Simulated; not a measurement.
# La3In, a composed functional: a self-consistent calculation at fixed positions

Program: an electronic-structure code (development build), plane waves with its own PAW datasets. The cell matches entry 1538828 of the Crystallography Open Database, at 1.014 times its volume per atom.

## Input

Lengths are in Å, energies in eV and positions fractional. Keys for the starting density, mixing and convergence are left out.

```yaml
crystal:
  lattice:
    - [5.10845698, 0.0, 0.0]
    - [0.0, 5.10845698, 0.0]
    - [0.0, 0.0, 5.10845698]
  atoms:
    - { symbol: La, position: [0.0, 0.5, 0.5] }
    - { symbol: La, position: [0.5, 0.0, 0.5] }
    - { symbol: La, position: [0.5, 0.5, 0.0] }
    - { symbol: In, position: [0.0, 0.0, 0.0] }
kpoints:
  mp_grid: { grid: [4, 4, 4], shift: [0.5, 0.5, 0.5] }
magnetization:
  spin_polarized: false
scf:
  occupations: { method: methfessel_paxton, width: 0.0253 }
  lower_state_search: "off"
hamiltonian:
  pseudopotentials: { kind: paw }
  xc: { exchange: r2scan, correlation: pbesol }
basis:
  ecutwfc: 500
```

## Result

- Free energy: -24446.6208 eV per cell, -6111.6552 eV per atom (its zero depends on the PAW datasets)
- Energy extrapolated to zero smearing: -24446.6202 eV per cell
- Valence electrons: 46
- k-points at the start of the run: 4
- Spin: not polarised

Electrons near each atom are the smooth valence density's integral over a sphere (radii in Å: La 1.40, In 1.40). The spheres may overlap, only waves up to 11 Å⁻¹ are summed, and the values aren't ionic charges.

| Atom | Electrons |
|---|---|
| La 1 | 8.26 |
| La 2 | 8.26 |
| La 3 | 8.26 |
| In 4 | 11.49 |

Long-wave Fourier components of the smooth valence density, as its integral over the cell times exp(-iG·r), in electrons:

| h k l | d, Å | Re | Im |
|---|---|---|---|
| 0 0 1 | 5.109 | 3.21 | 0.00 |
| 0 1 0 | 5.109 | 3.21 | 0.00 |
| 1 0 0 | 5.109 | 3.21 | 0.00 |
| 0 1 1 | 3.612 | 3.70 | 0.00 |
| 0 1 -1 | 3.612 | 3.70 | 0.00 |
| 1 0 1 | 3.612 | 3.70 | 0.00 |
| 1 0 -1 | 3.612 | 3.70 | 0.00 |
| 1 1 0 | 3.612 | 3.70 | 0.00 |
| 1 -1 0 | 3.612 | 3.70 | 0.00 |
| 1 1 1 | 2.949 | 18.8 | 0.00 |
| 1 1 -1 | 2.949 | 18.8 | 0.00 |
| 1 -1 1 | 2.949 | 18.8 | 0.00 |
| 1 -1 -1 | 2.949 | 18.8 | 0.00 |
| 0 0 2 | 2.554 | 15.0 | 0.00 |

This state isn't known to be the ground state.
